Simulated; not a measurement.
# Ba4Ca2W2O12, PBE: a self-consistent calculation at fixed positions

Program: an electronic-structure code (development build), plane waves with its own PAW datasets. The cell is a slab in vacuum. It was generated, and needn't be a real material.

## Input

Lengths are in Å, energies in eV and positions fractional. Keys for the starting density, mixing and convergence are left out.

```yaml
crystal:
  lattice:
    - [6.017577, 0.0, 0.0]
    - [2.704976, 5.061815, 0.0]
    - [0.0, 0.0, 17.538826]
  atoms:
    - { symbol: Ba, position: [0.046097, 0.010731, 0.173075] }
    - { symbol: Ba, position: [0.720204, 0.647257, 0.463642] }
    - { symbol: Ba, position: [0.7059, 0.715196, 0.031615] }
    - { symbol: Ba, position: [0.406523, 0.333842, 0.320799] }
    - { symbol: Ca, position: [0.731869, 0.662262, 0.245166] }
    - { symbol: Ca, position: [0.3998, 0.296694, 0.524898] }
    - { symbol: W, position: [0.382777, 0.35344, 0.098799] }
    - { symbol: W, position: [0.057571, 0.007039, 0.385452] }
    - { symbol: O, position: [0.232138, 0.66296, 0.044716] }
    - { symbol: O, position: [0.926224, 0.289057, 0.326499] }
    - { symbol: O, position: [0.548737, 0.05776, 0.169782] }
    - { symbol: O, position: [0.21276, 0.696329, 0.451774] }
    - { symbol: O, position: [0.196999, 0.229758, 0.047499] }
    - { symbol: O, position: [0.91409, 0.838413, 0.334109] }
    - { symbol: O, position: [0.678111, 0.207467, 0.037519] }
    - { symbol: O, position: [0.367392, 0.846136, 0.320848] }
    - { symbol: O, position: [0.546815, 0.49401, 0.164769] }
    - { symbol: O, position: [0.234998, 0.128209, 0.448001] }
    - { symbol: O, position: [0.073128, 0.517934, 0.16471] }
    - { symbol: O, position: [0.768655, 0.127815, 0.448118] }
kpoints:
  mp_grid: { grid: [4, 4, 1], shift: [0.0, 0.5, 0.0] }
magnetization:
  spin_polarized: false
scf:
  occupations: { method: fermi_dirac }
  lower_state_search: "off"
hamiltonian:
  pseudopotentials: { kind: paw }
  xc: pbe
basis:
  ecutwfc: 420
```

## Result

- Free energy: -55029.4410 eV per cell, -2751.4720 eV per atom (its zero depends on the PAW datasets)
- Energy extrapolated to zero smearing: -55029.3287 eV per cell
- Valence electrons: 160
- k-points at the start of the run: 8
- Spin: not polarised

Electrons near each atom are the smooth valence density's integral over a sphere (radii in Å: Ba 1.40, Ca 1.40, W 1.40, O 0.95). The spheres may overlap, only waves up to 11 Å⁻¹ are summed, and the values aren't ionic charges.

| Atom | Electrons |
|---|---|
| Ba 1 | 7.35 |
| Ba 2 | 7.33 |
| Ba 3 | 7.31 |
| Ba 4 | 7.35 |
| Ca 5 | 8.68 |
| Ca 6 | 8.56 |
| W 7 | 13.79 |
| W 8 | 14.09 |
| O 9 | 5.70 |
| O 10 | 5.84 |
| O 11 | 5.69 |
| O 12 | 5.69 |
| O 13 | 5.71 |
| O 14 | 5.79 |
| O 15 | 5.66 |
| O 16 | 5.68 |
| O 17 | 5.72 |
| O 18 | 5.77 |
| O 19 | 5.68 |
| O 20 | 5.74 |

Long-wave Fourier components of the smooth valence density, as the integral over the cell of the density times exp(-iG·r), in electrons:

| h k l | d, Å | Re | Im |
|---|---|---|---|
| 0 0 1 | 17.539 | -6.99 | -88.3 |
| 0 0 2 | 8.769 | 21.2 | -2.10 |
| 0 0 3 | 5.846 | -3.22 | -39.1 |
| 1 0 0 | 5.307 | -4.42 | -9.98 |
| 1 0 1 | 5.080 | -13.5 | -1.39 |
| 1 0 -1 | 5.080 | -8.96 | 4.67 |
| 0 1 0 | 5.062 | -0.03 | -10.8 |
| 1 1 0 | 5.035 | 4.08 | 11.8 |
| 0 1 1 | 4.863 | -16.5 | -3.73 |
| 0 1 -1 | 4.863 | -14.9 | 0.05 |
| 1 1 1 | 4.840 | -7.73 | 4.74 |
| 1 1 -1 | 4.840 | -9.29 | 13.2 |
| 1 0 2 | 4.540 | -10.3 | 10.3 |
| 1 0 -2 | 4.540 | -2.55 | -30.9 |

This state isn't known to be the ground state.
